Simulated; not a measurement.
# Pd4Sb4, HSE06: a self-consistent calculation at fixed positions

Program: an electronic-structure code (development build), plane waves with its own PAW datasets. The cell is a known structure type with other elements put in, then strained and with its atoms displaced. It was generated, and needn't be a real material.

## Input

Lengths are in Å, energies in eV and positions fractional. Keys for the starting density, mixing and convergence are left out.

```yaml
crystal:
  lattice:
    - [6.099422, -0.045803, 0.005894]
    - [-0.029622, 3.914343, 0.004856]
    - [0.006242, 0.007951, 6.38833]
  atoms:
    - { symbol: Pd, position: [0.994277, 0.229529, 0.201813] }
    - { symbol: Pd, position: [0.476517, 0.744191, 0.722047] }
    - { symbol: Pd, position: [0.492111, 0.275424, 0.293668] }
    - { symbol: Pd, position: [0.990235, 0.762807, 0.787228] }
    - { symbol: Sb, position: [0.178279, 0.245007, 0.589806] }
    - { symbol: Sb, position: [0.285858, 0.713446, 0.096781] }
    - { symbol: Sb, position: [0.694148, 0.254596, 0.907737] }
    - { symbol: Sb, position: [0.804577, 0.733946, 0.424373] }
kpoints:
  mp_grid: { grid: [2, 3, 2], shift: [0, 0, 0] }
magnetization:
  spin_polarized: false
scf:
  occupations: { method: gaussian, width: 0.0581 }
hamiltonian:
  pseudopotentials: { kind: paw }
  xc: hse06
basis:
  ecutwfc: 420
```

## Result

The hybrid ran on the mesh above. Its free energy and density were then corrected to a 3×5×3 mesh, by adding the change that a PBE run showed between the two meshes.

- Free energy: -53859.3077 eV per cell, -6732.4135 eV per atom (its zero depends on the PAW datasets)
- Valence electrons: 132
- k-points at the start of the run: 8
- Spin: not polarised

Electrons near each atom are the smooth valence density's integral over a sphere (radii in Å: Pd 1.40, Sb 1.40). The spheres may overlap, only waves up to 11 Å⁻¹ are summed, and the values aren't ionic charges.

| Atom | Electrons |
|---|---|
| Pd 1 | 17.56 |
| Pd 2 | 17.51 |
| Pd 3 | 17.50 |
| Pd 4 | 17.63 |
| Sb 5 | 13.23 |
| Sb 6 | 13.25 |
| Sb 7 | 13.20 |
| Sb 8 | 13.20 |

Long-wave Fourier components of the smooth valence density, as its integral over the cell times exp(-iG·r), in electrons:

| h k l | d, Å | Re | Im |
|---|---|---|---|
| 0 0 1 | 6.388 | 0.38 | 1.34 |
| 1 0 0 | 6.099 | 2.77 | -1.52 |
| 1 0 1 | 4.416 | 0.51 | 0.17 |
| 1 0 -1 | 4.407 | 2.02 | -0.38 |
| 0 1 0 | 3.914 | -3.30 | -0.09 |
| 0 1 1 | 3.341 | -28.6 | 2.25 |
| 0 1 -1 | 3.334 | 28.4 | -3.04 |
| 1 -1 0 | 3.317 | 4.10 | 0.72 |
| 1 1 0 | 3.272 | 6.81 | 1.21 |
| 0 0 2 | 3.194 | -26.7 | -0.31 |
| 2 0 0 | 3.049 | 19.3 | 3.71 |
| 1 -1 -1 | 2.945 | -26.9 | 4.93 |
| 1 -1 1 | 2.942 | -26.4 | 0.28 |
| 1 1 1 | 2.916 | 29.4 | 0.57 |

This state isn't known to be the ground state.
